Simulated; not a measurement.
# Na3SO4F, r2SCAN: a self-consistent calculation at fixed positions

Program: an electronic-structure code (development build), plane waves with its own PAW datasets. The cell is strained, with displaced atoms. It was generated, and needn't be a real material.

## Input

Lengths are in Å, energies in eV and positions fractional. Keys for the starting density, mixing and convergence are left out.

```yaml
crystal:
  lattice:
    - [4.880168, 0.016132, 0.013619]
    - [-0.13717, 4.857637, 0.009406]
    - [-0.140211, -0.14823, 4.864994]
  atoms:
    - { symbol: Na, position: [0.504687, 0.509691, 0.998661] }
    - { symbol: Na, position: [0.001257, 0.494595, 0.492936] }
    - { symbol: Na, position: [0.509176, 0.989947, 0.493981] }
    - { symbol: S, position: [0.504955, 0.494949, 0.498874] }
    - { symbol: O, position: [0.313623, 0.329704, 0.317079] }
    - { symbol: O, position: [0.681701, 0.658638, 0.297047] }
    - { symbol: O, position: [0.338384, 0.650254, 0.676621] }
    - { symbol: O, position: [0.662021, 0.343612, 0.66349] }
    - { symbol: F, position: [0.991522, 0.9866, 0.019569] }
kpoints:
  mp_grid: { grid: [4, 4, 4], shift: [0.5, 0.5, 0.0] }
magnetization:
  spin_polarized: false
scf:
  occupations: { method: fermi_dirac, width: 0.0272 }
  lower_state_search: "off"
hamiltonian:
  pseudopotentials: { kind: paw }
  xc: r2scan
basis:
  ecutwfc: 500
```

## Result

- Free energy: -8453.4588 eV per cell, -939.2732 eV per atom (its zero depends on the PAW datasets)
- Energy extrapolated to zero smearing: -8453.4588 eV per cell
- Valence electrons: 64
- k-points at the start of the run: 32
- Spin: not polarised

Electrons near each atom are the smooth valence density's integral over a sphere (radii in Å: Na 1.40, S 1.32, O 0.95, F 0.96). The spheres may overlap, only waves up to 11 Å⁻¹ are summed, and the values aren't ionic charges.

| Atom | Electrons |
|---|---|
| Na 1 | 9.81 |
| Na 2 | 9.39 |
| Na 3 | 9.06 |
| S 4 | 11.28 |
| O 5 | 6.06 |
| O 6 | 5.99 |
| O 7 | 6.17 |
| O 8 | 6.29 |
| F 9 | 6.65 |

Long-wave Fourier components of the smooth valence density, as the integral over the cell of the density times exp(-iG·r), in electrons:

| h k l | d, Å | Re | Im |
|---|---|---|---|
| 1 0 0 | 4.877 | -15.1 | 1.01 |
| 0 0 1 | 4.866 | -14.1 | -2.13 |
| 0 1 0 | 4.856 | -16.9 | 0.83 |
| 1 0 -1 | 3.492 | 5.33 | 1.97 |
| 0 1 -1 | 3.487 | 6.30 | 2.63 |
| 1 -1 0 | 3.486 | 7.82 | 0.88 |
| 1 0 1 | 3.399 | 5.90 | -1.28 |
| 1 1 0 | 3.398 | 5.80 | -0.15 |
| 0 1 1 | 3.389 | 6.13 | 0.79 |
| 1 1 -1 | 2.838 | 20.9 | -12.4 |
| 1 -1 1 | 2.835 | 21.1 | -11.9 |
| 1 -1 -1 | 2.832 | 21.9 | 10.7 |
| 1 1 1 | 2.737 | 19.8 | 12.0 |
| 2 0 0 | 2.438 | 15.9 | -0.86 |

This state isn't known to be the ground state.
